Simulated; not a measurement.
# O2LiCrKScS2, r2SCAN: a self-consistent calculation at fixed positions

Program: an electronic-structure code (development build), plane waves with its own PAW datasets. The cell is a stack of two films. It was generated, and needn't be a real material.

## Input

Lengths are in Å, energies in eV and positions fractional. Keys for the starting density, mixing and convergence are left out.

```yaml
crystal:
  lattice:
    - [3.440722, 0.009091, 0.006216]
    - [-1.728234, -2.974595, -0.006254]
    - [0.024305, 0.014206, 13.463313]
  atoms:
    - { symbol: O, position: [0.349288, 0.08078, 0.230453] }
    - { symbol: O, position: [0.701848, 0.746143, 0.120839] }
    - { symbol: Li, position: [0.337944, 0.090364, 0.036742] }
    - { symbol: Cr, position: [0.022529, 0.436397, 0.183609] }
    - { symbol: K, position: [0.667878, 0.290964, 0.709017] }
    - { symbol: Sc, position: [0.990845, 0.952533, 0.339967] }
    - { symbol: S, position: [0.291415, 0.584469, 0.475648] }
    - { symbol: S, position: [0.975185, 0.932152, 0.918249] }
kpoints:
  mp_grid: { grid: [6, 6, 2], shift: [0.5, 0.5, 0.5] }
magnetization:
  spin_polarized: true
scf:
  occupations: { method: fermi_dirac }
hamiltonian:
  pseudopotentials: { kind: paw }
  xc: r2scan
basis:
  ecutwfc: 500
```

## Result

- Free energy: -10223.8619 eV per cell, -1277.9827 eV per atom (its zero depends on the PAW datasets)
- Energy extrapolated to zero smearing: -10223.8294 eV per cell
- Valence electrons: 61
- k-points at the start of the run: 36
- Spin: collinear
- Total spin moment of the cell: about 1.4 μB

Electrons near each atom are the smooth valence density's integral over a sphere (radii in Å: O 0.95, Li 1.40, Cr 1.40, K 1.40, Sc 1.40, S 1.32). The spheres may overlap, only waves up to 11 Å⁻¹ are summed, and the values aren't ionic charges. The spin moments are the program's own, from other spheres that don't overlap.

| Atom | Electrons | Spin moment, μB |
|---|---|---|
| O 1 | 5.84 | -0.02 |
| O 2 | 5.65 | -0.04 |
| Li 3 | 3.37 | 0.00 |
| Cr 4 | 13.55 | 1.97 |
| K 5 | 7.82 | 0.00 |
| Sc 6 | 10.05 | -0.07 |
| S 7 | 5.27 | 0.04 |
| S 8 | 5.13 | -0.31 |

Long-wave Fourier components of the smooth valence density, as its integral over the cell times exp(-iG·r), in electrons:

| h k l | d, Å | Re | Im |
|---|---|---|---|
| 0 0 1 | 13.463 | 4.84 | -21.7 |
| 0 0 2 | 6.732 | -14.3 | -6.57 |
| 0 0 3 | 4.488 | -5.63 | -0.26 |
| 0 0 4 | 3.366 | -0.67 | 13.9 |
| 1 -1 0 | 2.984 | 0.18 | -3.47 |
| 1 0 0 | 2.970 | 10.1 | 0.26 |
| 0 1 0 | 2.970 | 1.62 | -2.93 |
| 1 -1 1 | 2.916 | 3.59 | -3.22 |
| 1 -1 -1 | 2.911 | -2.80 | 1.48 |
| 1 0 1 | 2.902 | -5.11 | -8.93 |
| 0 1 -1 | 2.902 | -3.41 | 1.51 |
| 1 0 -1 | 2.899 | 8.17 | 12.9 |
| 0 1 1 | 2.899 | 2.99 | -0.58 |
| 1 -1 2 | 2.732 | 9.01 | 14.5 |

This state isn't known to be the ground state.
